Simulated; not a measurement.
# H2, r2SCAN: a self-consistent calculation at fixed positions

Program: an electronic-structure code (development build), plane waves with its own PAW datasets. The system is an isolated atom, molecule or cluster in a periodic box.

## Input

Lengths are in Å, energies in eV and positions fractional. Keys for the starting density, mixing and convergence are left out.

```yaml
crystal:
  lattice:
    - [10.841979, 0.0, 0.0]
    - [0.0, 9.945532, 0.0]
    - [0.0, 0.0, 10.08895]
  atoms:
    - { symbol: H, position: [0.531445722, 0.486892398, 0.506591268], spin: 0.54 }
    - { symbol: H, position: [0.468554278, 0.513107602, 0.493408732], spin: 0.54 }
kpoints:
  mp_grid: { grid: [1, 1, 1], shift: [0.0, 0.0, 0.0] }
magnetization:
  spin_polarized: true
scf:
  occupations: { method: fermi_dirac, width: 0.0133 }
hamiltonian:
  pseudopotentials: { kind: paw }
  xc: r2scan
basis:
  ecutwfc: 500
total_charge: 1
```

## Result

- Free energy: -17.5503 eV per cell, -8.7752 eV per atom (its zero depends on the PAW datasets)
- Valence electrons: 1
- Spin: collinear
- Total spin moment of the cell: about 1.0 μB

Electrons near each atom are the smooth valence density's integral over a sphere (radii in Å: H 0.66). The spheres may overlap, only waves up to 11 Å⁻¹ are summed, and the values aren't ionic charges. The spin moments are the program's own, from other spheres that don't overlap.

| Atom | Electrons | Spin moment, μB |
|---|---|---|
| H 1 | 0.48 | 0.13 |
| H 2 | 0.48 | 0.13 |

Long-wave Fourier components of the smooth valence density, as its integral over the cell times exp(-iG·r), in electrons:

| h k l | d, Å | Re | Im |
|---|---|---|---|
| 1 0 0 | 10.842 | -0.97 | 0.00 |
| 0 0 1 | 10.089 | -0.97 | 0.00 |
| 0 1 0 | 9.945 | -0.97 | 0.00 |
| 1 0 1 | 7.386 | 0.94 | 0.00 |
| 1 0 -1 | 7.386 | 0.94 | 0.00 |
| 1 1 0 | 7.329 | 0.95 | 0.00 |
| 1 -1 0 | 7.329 | 0.93 | 0.00 |
| 0 1 1 | 7.083 | 0.95 | 0.00 |
| 0 1 -1 | 7.083 | 0.94 | 0.00 |
| 1 1 1 | 5.930 | -0.92 | 0.00 |
| 1 1 -1 | 5.930 | -0.92 | 0.00 |
| 1 -1 1 | 5.930 | -0.90 | 0.00 |
| 1 -1 -1 | 5.930 | -0.91 | 0.00 |
| 2 0 0 | 5.421 | 0.88 | 0.00 |

This state isn't known to be the ground state.
